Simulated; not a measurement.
# SnBr3Rh, PBE: a self-consistent calculation at fixed positions

Program: an electronic-structure code (development build), plane waves with its own PAW datasets. The cell is a slab in vacuum. It was generated, and needn't be a real material.

## Input

Lengths are in Å, energies in eV and positions fractional. Keys for the starting density, mixing and convergence are left out.

```yaml
crystal:
  lattice:
    - [5.265266, 0.0, 0.0]
    - [-0.000402, 5.252305, 0.0]
    - [0.0, 0.0, 19.67401522]
  atoms:
    - { symbol: Sn, position: [0.495994, 0.502239, 0.56569548] }
    - { symbol: Br, position: [0.500168, 0.991748, 0.43369537] }
    - { symbol: Br, position: [0.001477, 0.492265, 0.43204196] }
    - { symbol: Br, position: [0.005004, 0.007984, 0.56795805] }
    - { symbol: Rh, position: [0.997764, 0.995274, 0.43613371] }
kpoints:
  mp_grid: { grid: [4, 4, 1], shift: [0.5, 0.0, 0.0] }
magnetization:
  spin_polarized: false
scf:
  occupations: { method: fermi_dirac, width: 0.0707 }
  lower_state_search: "off"
hamiltonian:
  pseudopotentials: { kind: paw }
  xc: pbe
efield:
  axis: 3
  dipole_correction: true
basis:
  ecutwfc: 420
```

## Result

- Free energy: -20775.9032 eV per cell, -4155.1806 eV per atom (its zero depends on the PAW datasets)
- Energy extrapolated to zero smearing: -20775.8550 eV per cell
- Valence electrons: 52
- k-points at the start of the run: 8
- Spin: not polarised

Electrons near each atom are the smooth valence density's integral over a sphere (radii in Å: Sn 1.40, Br 1.40, Rh 1.40). The spheres may overlap, only waves up to 11 Å⁻¹ are summed, and the values aren't ionic charges.

| Atom | Electrons |
|---|---|
| Sn 1 | 11.77 |
| Br 2 | 6.02 |
| Br 3 | 6.02 |
| Br 4 | 5.98 |
| Rh 5 | 15.95 |

Long-wave Fourier components of the smooth valence density, as its integral over the cell times exp(-iG·r), in electrons:

| h k l | d, Å | Re | Im |
|---|---|---|---|
| 0 0 1 | 19.674 | -46.8 | -3.88 |
| 0 0 2 | 9.837 | 32.9 | 6.89 |
| 0 0 3 | 6.558 | -14.6 | -8.38 |
| 1 0 0 | 5.265 | 8.53 | -0.29 |
| 0 1 0 | 5.252 | 8.52 | 0.33 |
| 1 0 1 | 5.086 | -7.48 | -7.48 |
| 1 0 -1 | 5.086 | -7.95 | 8.00 |
| 0 1 1 | 5.075 | -7.53 | -7.95 |
| 0 1 -1 | 5.075 | -7.96 | 7.34 |
| 0 0 4 | 4.918 | -3.14 | 8.22 |
| 1 0 2 | 4.642 | 5.09 | 13.7 |
| 1 0 -2 | 4.642 | 5.93 | -14.1 |
| 0 1 2 | 4.633 | 5.29 | 14.0 |
| 0 1 -2 | 4.633 | 6.04 | -13.5 |

This state isn't known to be the ground state.
